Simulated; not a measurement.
# CaSi2, r2SCAN: a self-consistent calculation at fixed positions

Program: an electronic-structure code (development build), plane waves with its own PAW datasets. The cell is a known structure type with other elements put in, at an estimated volume. It was generated, and needn't be a real material.

## Input

Lengths are in Å, energies in eV and positions fractional. Keys for the starting density, mixing and convergence are left out.

```yaml
crystal:
  lattice:
    - [1.838326, 3.184072, 0.0]
    - [-1.838326, 3.184072, 0.0]
    - [0.0, 0.0, 4.293901]
  atoms:
    - { symbol: Ca, position: [0.0, 0.0, 0.0] }
    - { symbol: Si, position: [0.3333, 0.3334, 0.5] }
    - { symbol: Si, position: [0.6666, 0.6667, 0.5] }
kpoints:
  mp_grid: { grid: [6, 6, 4], shift: [0.0, 0.0, 0.0] }
magnetization:
  spin_polarized: false
scf:
  occupations: { method: cold, width: 0.0624 }
  lower_state_search: "off"
hamiltonian:
  pseudopotentials: { kind: paw }
  xc: r2scan
basis:
  ecutwfc: 500
```

## Result

- Free energy: -3099.8727 eV per cell, -1033.2909 eV per atom (its zero depends on the PAW datasets)
- Energy extrapolated to zero smearing: -3099.8735 eV per cell
- Valence electrons: 18
- k-points at the start of the run: 39
- Spin: not polarised

Electrons near each atom are the smooth valence density's integral over a sphere (radii in Å: Ca 1.40, Si 1.40). The spheres may overlap, only waves up to 11 Å⁻¹ are summed, and the values aren't ionic charges.

| Atom | Electrons |
|---|---|
| Ca 1 | 8.67 |
| Si 2 | 4.16 |
| Si 3 | 4.16 |

Long-wave Fourier components of the smooth valence density, as the integral over the cell of the density times exp(-iG·r), in electrons:

| h k l | d, Å | Re | Im |
|---|---|---|---|
| 0 0 1 | 4.294 | 2.87 | 0.00 |
| 0 1 0 | 3.184 | 4.56 | 0.00 |
| 1 0 0 | 3.184 | 4.56 | 0.00 |
| 1 1 0 | 3.184 | 4.56 | 0.00 |
| 0 1 1 | 2.558 | 5.49 | 0.00 |
| 0 1 -1 | 2.558 | 5.49 | 0.00 |
| 1 0 1 | 2.558 | 5.49 | 0.00 |
| 1 0 -1 | 2.558 | 5.49 | 0.00 |
| 1 1 1 | 2.558 | 5.49 | 0.00 |
| 1 1 -1 | 2.558 | 5.49 | 0.00 |
| 0 0 2 | 2.147 | 4.24 | 0.00 |
| 1 -1 0 | 1.838 | 2.86 | 0.00 |
| 1 2 0 | 1.838 | 2.86 | 0.00 |
| 2 1 0 | 1.838 | 2.86 | 0.00 |

This state isn't known to be the ground state.
